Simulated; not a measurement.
# KO3N, PBE: a self-consistent calculation at fixed positions

Program: an electronic-structure code (development build), plane waves with its own PAW datasets. The cell is a crystal's, with a point defect. It was generated, and needn't be a real material.

## Input

Lengths are in Å, energies in eV and positions fractional. Keys for the starting density, mixing and convergence are left out.

```yaml
crystal:
  lattice:
    - [2.663775, 1.63602, 2.858984]
    - [-2.701026, 1.620705, 2.901041]
    - [-0.031888, -3.037442, 2.7645]
  atoms:
    - { symbol: K, position: [0.498497, 0.492752, 0.518648] }
    - { symbol: O, position: [0.06272, 0.063151, 0.063159] }
    - { symbol: "N", position: [0.936311, 0.913897, 0.321255] }
    - { symbol: O, position: [0.322018, 0.940829, 0.921054] }
    - { symbol: O, position: [0.923156, 0.328123, 0.927275] }
kpoints:
  mp_grid: { grid: [5, 4, 5], shift: [0.0, 0.5, 0.0] }
magnetization:
  spin_polarized: false
scf:
  occupations: { method: gaussian, width: 0.2582 }
  lower_state_search: "off"
hamiltonian:
  pseudopotentials: { kind: paw }
  xc: pbe
basis:
  ecutwfc: 420
```

## Result

- Free energy: -3613.1890 eV per cell, -722.6378 eV per atom (its zero depends on the PAW datasets)
- Energy extrapolated to zero smearing: -3613.1861 eV per cell
- Valence electrons: 32
- k-points at the start of the run: 50
- Spin: not polarised

Electrons near each atom are the smooth valence density's integral over a sphere (radii in Å: K 1.40, O 0.95, N 1.02). The spheres may overlap, only waves up to 11 Å⁻¹ are summed, and the values aren't ionic charges.

| Atom | Electrons |
|---|---|
| K 1 | 7.89 |
| O 2 | 6.93 |
| N 3 | 5.40 |
| O 4 | 6.12 |
| O 5 | 6.04 |

Long-wave Fourier components of the smooth valence density, as the integral over the cell of the density times exp(-iG·r), in electrons:

| h k l | d, Å | Re | Im |
|---|---|---|---|
| 0 1 0 | 4.141 | 3.73 | -2.60 |
| 1 0 0 | 4.109 | 3.92 | -2.43 |
| 0 0 1 | 4.005 | 5.16 | -0.02 |
| 1 1 0 | 3.226 | 9.98 | -8.79 |
| 0 1 1 | 3.127 | 11.2 | -7.76 |
| 1 0 1 | 3.077 | 10.6 | -7.66 |
| 1 1 1 | 2.839 | 1.70 | -13.9 |
| 1 0 -1 | 2.696 | 6.37 | 0.34 |
| 1 -1 0 | 2.682 | 4.41 | -1.04 |
| 0 1 -1 | 2.682 | 6.02 | -0.48 |
| 1 1 -1 | 2.277 | -6.74 | -7.43 |
| 1 -1 -1 | 2.242 | -6.59 | 5.32 |
| 1 -1 1 | 2.215 | -6.52 | -5.36 |
| 0 2 0 | 2.070 | 6.68 | 4.90 |

This state isn't known to be the ground state.
